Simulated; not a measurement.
# Si2GaMn3TmN, r2SCAN: a self-consistent calculation at fixed positions

Program: an electronic-structure code (development build), plane waves with its own PAW datasets. The cell is a stack of two films. It was generated, and needn't be a real material.

## Input

Lengths are in Å, energies in eV and positions fractional. Keys for the starting density, mixing and convergence are left out.

```yaml
crystal:
  lattice:
    - [3.850269, -0.084032, 0.096475]
    - [-0.087268, 3.945545, 0.157318]
    - [0.208978, 0.328134, 8.106148]
  atoms:
    - { symbol: Si, position: [0.783675, 0.136234, 0.149493] }
    - { symbol: Si, position: [0.287053, 0.100165, 0.290127] }
    - { symbol: Ga, position: [0.346299, 0.609842, 0.079967] }
    - { symbol: Mn, position: [0.35298, 0.893529, 0.547402], spin: 4.5 }
    - { symbol: Mn, position: [0.82711, 0.896575, 0.797855], spin: -4.5 }
    - { symbol: Mn, position: [0.331074, 0.352985, 0.790731], spin: 4.5 }
    - { symbol: Tm, position: [0.846943, 0.349399, 0.549301], spin: -2.0 }
    - { symbol: "N", position: [0.336794, 0.886206, 0.78166] }
kpoints:
  mp_grid: { grid: [5, 5, 3], shift: [0.0, 0.5, 0.0] }
magnetization:
  spin_polarized: true
scf:
  occupations: { method: fermi_dirac, width: 0.1263 }
hamiltonian:
  pseudopotentials: { kind: paw }
  xc: r2scan
basis:
  ecutwfc: 500
```

## Result

- Free energy: -30085.9658 eV per cell, -3760.7457 eV per atom (its zero depends on the PAW datasets)
- Energy extrapolated to zero smearing: -30085.8067 eV per cell
- Valence electrons: 94
- k-points at the start of the run: 38
- Spin: collinear
- Total spin moment of the cell: about 1.1 μB

Electrons near each atom are the smooth valence density's integral over a sphere (radii in Å: Si 1.40, Ga 1.40, Mn 1.40, Tm 1.40, N 1.02). The spheres may overlap, only waves up to 11 Å⁻¹ are summed, and the values aren't ionic charges. The spin moments are the program's own, from other spheres that don't overlap.

| Atom | Electrons | Spin moment, μB |
|---|---|---|
| Si 1 | 3.52 | 0.02 |
| Si 2 | 3.89 | -0.02 |
| Ga 3 | 12.06 | -0.02 |
| Mn 4 | 15.07 | 2.46 |
| Mn 5 | 14.94 | -2.76 |
| Mn 6 | 14.94 | 2.71 |
| Tm 7 | 21.15 | -1.72 |
| N 8 | 5.17 | -0.01 |

Long-wave Fourier components of the smooth valence density, as its integral over the cell times exp(-iG·r), in electrons:

| h k l | d, Å | Re | Im |
|---|---|---|---|
| 0 0 1 | 8.078 | -13.5 | 30.7 |
| 0 0 2 | 4.039 | 3.90 | -12.8 |
| 0 1 0 | 3.933 | -0.90 | -2.95 |
| 1 0 0 | 3.843 | -5.11 | -6.51 |
| 0 1 1 | 3.656 | -0.92 | 17.7 |
| 1 0 1 | 3.545 | -10.3 | -8.99 |
| 0 1 -1 | 3.427 | -7.18 | 5.71 |
| 1 0 -1 | 3.401 | -4.84 | -12.0 |
| 0 1 2 | 2.941 | -8.67 | 7.91 |
| 1 0 2 | 2.862 | -0.25 | 4.83 |
| 1 -1 0 | 2.816 | -9.78 | 10.4 |
| 1 0 -2 | 2.713 | 3.27 | 0.84 |
| 0 1 -2 | 2.709 | -8.78 | -9.81 |
| 0 0 3 | 2.693 | -30.5 | -4.38 |

A later search on this cell and these settings reached a state 8.8 meV per atom lower, so the state above isn't the ground state. An open f shell has many self-consistent states, and a run often ends in a higher one.
